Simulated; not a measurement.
# Ga3Pt5, PBE: a self-consistent calculation at fixed positions

Program: an electronic-structure code (development build), plane waves with its own PAW datasets. The cell is strained, with displaced atoms. It was generated, and needn't be a real material.

## Input

Lengths are in Å, energies in eV and positions fractional. Keys for the starting density, mixing and convergence are left out.

```yaml
crystal:
  lattice:
    - [4.095206, 3.706357, -0.02467]
    - [4.082733, -3.692893, -0.049576]
    - [0.036499, -0.013216, -3.937736]
  atoms:
    - { symbol: Ga, position: [0.251626, 0.258379, 0.500432] }
    - { symbol: Ga, position: [0.775216, 0.7406, 0.483352] }
    - { symbol: Pt, position: [0.483941, 0.00029, 0.011536] }
    - { symbol: Pt, position: [0.006936, 0.522873, 0.003242] }
    - { symbol: Pt, position: [0.499438, 0.503798, 0.999577] }
    - { symbol: Ga, position: [0.976762, 0.982676, 0.997325] }
    - { symbol: Pt, position: [0.21606, 0.780552, 0.507921] }
    - { symbol: Pt, position: [0.766928, 0.223965, 0.529446] }
kpoints:
  mp_grid: { grid: [4, 4, 5], shift: [0.0, 0.0, 0.5] }
magnetization:
  spin_polarized: false
scf:
  occupations: { method: cold, width: 0.0252 }
  lower_state_search: "off"
hamiltonian:
  pseudopotentials: { kind: paw }
  xc: pbe
basis:
  ecutwfc: 420
```

## Result

- Free energy: -73967.5825 eV per cell, -9245.9478 eV per atom (its zero depends on the PAW datasets)
- Energy extrapolated to zero smearing: -73967.5825 eV per cell
- Valence electrons: 129
- k-points at the start of the run: 42
- Spin: not polarised

Electrons near each atom are the smooth valence density's integral over a sphere (radii in Å: Ga 1.40, Pt 1.40). The spheres may overlap, only waves up to 11 Å⁻¹ are summed, and the values aren't ionic charges.

| Atom | Electrons |
|---|---|
| Ga 1 | 12.15 |
| Ga 2 | 12.34 |
| Pt 3 | 17.09 |
| Pt 4 | 17.21 |
| Pt 5 | 17.03 |
| Ga 6 | 12.47 |
| Pt 7 | 17.22 |
| Pt 8 | 17.09 |

Long-wave Fourier components of the smooth valence density, as its integral over the cell times exp(-iG·r), in electrons:

| h k l | d, Å | Re | Im |
|---|---|---|---|
| 1 0 0 | 5.496 | 2.54 | -0.48 |
| 0 1 0 | 5.477 | 0.31 | 3.69 |
| 1 1 0 | 4.088 | 3.20 | 6.31 |
| 0 0 1 | 3.937 | 3.29 | 1.03 |
| 1 -1 0 | 3.700 | -6.90 | -5.27 |
| 0 1 1 | 3.223 | -2.60 | 2.92 |
| 1 0 1 | 3.212 | -7.92 | 0.75 |
| 1 0 -1 | 3.190 | -6.50 | -1.09 |
| 0 1 -1 | 3.171 | -7.58 | 2.80 |
| 1 1 1 | 2.862 | -4.72 | 5.18 |
| 1 1 -1 | 2.810 | -4.23 | -3.72 |
| 2 0 0 | 2.748 | 2.36 | 4.57 |
| 0 2 0 | 2.739 | 2.10 | -1.09 |
| 1 -1 -1 | 2.705 | 0.87 | 3.31 |

This state isn't known to be the ground state.
